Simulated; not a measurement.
# La4Fe4As4O4, PBE +U: a self-consistent calculation at fixed positions

Program: an electronic-structure code (development build), plane waves with its own PAW datasets. The cell matches entry 4107570 of the Crystallography Open Database, at 1.020 times its volume per atom.

## Input

Lengths are in Å, energies in eV and positions fractional. Keys for the starting density, mixing and convergence are left out.

```yaml
crystal:
  lattice:
    - [4.06154545, 4.06154545, 0.0]
    - [0.0, 4.06154545, 8.7976851]
    - [4.06154545, 0.0, 8.7976851]
  atoms:
    - { symbol: La, position: [0.17923, 0.07077, 0.07077] }
    - { symbol: La, position: [0.67923, 0.57077, 0.57077] }
    - { symbol: La, position: [0.32077, 0.42923, 0.42923] }
    - { symbol: La, position: [0.82077, 0.92923, 0.92923] }
    - { symbol: Fe, position: [0.25, 0.0, 0.5] }
    - { symbol: Fe, position: [0.75, 0.5, 0.0] }
    - { symbol: Fe, position: [0.25, 0.5, 0.0] }
    - { symbol: Fe, position: [0.75, 0.0, 0.5] }
    - { symbol: As, position: [0.4244, 0.8256, 0.8256] }
    - { symbol: As, position: [0.9244, 0.3256, 0.3256] }
    - { symbol: As, position: [0.0756, 0.6744, 0.6744] }
    - { symbol: As, position: [0.5756, 0.1744, 0.1744] }
    - { symbol: O, position: [0.0, 0.25, 0.75] }
    - { symbol: O, position: [0.5, 0.75, 0.25] }
    - { symbol: O, position: [0.0, 0.75, 0.25] }
    - { symbol: O, position: [0.5, 0.25, 0.75] }
kpoints:
  mp_grid: { grid: [4, 4, 4], shift: [0.0, 0.5, 0.5] }
magnetization:
  spin_polarized: true
scf:
  occupations: { method: cold, width: 0.1583 }
hamiltonian:
  pseudopotentials: { kind: paw }
  xc: pbe
  hubbard:
    projectors: all-electron-ortho-atomic
    sites:
      - { species: Fe, l: d, u_eff: 1.18 }
      - { species: O, l: p, u_eff: 6.49 }
basis:
  ecutwfc: 420
```

## Result

- Free energy: -64620.9984 eV per cell, -4038.8124 eV per atom (its zero depends on the PAW datasets)
- Energy extrapolated to zero smearing: -64620.9957 eV per cell
- Valence electrons: 192
- k-points at the start of the run: 32 (the crystal's symmetry wasn't imposed)
- Spin: collinear
- Total spin moment of the cell: about 0.0 μB

Electrons near each atom are the smooth valence density's integral over a sphere (radii in Å: La 1.40, Fe 1.40, As 1.40, O 0.95). The spheres may overlap, only waves up to 11 Å⁻¹ are summed, and the values aren't ionic charges. The spin moments are the program's own, from other spheres that don't overlap.

| Atom | Electrons | Spin moment, μB |
|---|---|---|
| La 1 | 8.21 | 0.00 |
| La 2 | 8.21 | 0.00 |
| La 3 | 8.21 | 0.00 |
| La 4 | 8.21 | 0.00 |
| Fe 5 | 15.64 | -2.64 |
| Fe 6 | 15.64 | 2.64 |
| Fe 7 | 15.64 | -2.64 |
| Fe 8 | 15.64 | 2.64 |
| As 9 | 14.33 | 0.00 |
| As 10 | 14.33 | 0.00 |
| As 11 | 14.33 | 0.00 |
| As 12 | 14.33 | 0.00 |
| O 13 | 5.80 | 0.00 |
| O 14 | 5.80 | 0.00 |
| O 15 | 5.80 | 0.00 |
| O 16 | 5.80 | 0.00 |

Long-wave Fourier components of the smooth valence density, as its integral over the cell times exp(-iG·r), in electrons:

| h k l | d, Å | Re | Im |
|---|---|---|---|
| 0 1 1 | 8.798 | -46.6 | 0.00 |
| 0 2 2 | 4.399 | 54.5 | 0.00 |
| 1 0 -1 | 3.688 | -20.2 | 0.00 |
| 1 1 2 | 3.688 | 20.2 | 0.00 |
| 1 2 1 | 3.688 | 20.2 | 0.00 |
| 1 -1 0 | 3.688 | -20.2 | 0.00 |
| 1 2 3 | 2.984 | -53.6 | 0.00 |
| 1 3 2 | 2.984 | -53.6 | 0.00 |
| 1 -2 -1 | 2.984 | 53.6 | 0.00 |
| 1 -1 -2 | 2.984 | 53.6 | 0.00 |
| 0 3 3 | 2.933 | -2.40 | 0.00 |
| 0 1 -1 | 2.872 | -8.38 | 0.00 |
| 2 1 1 | 2.872 | 8.46 | 0.00 |
| 0 0 2 | 2.730 | 12.3 | 0.00 |

This state isn't known to be the ground state.
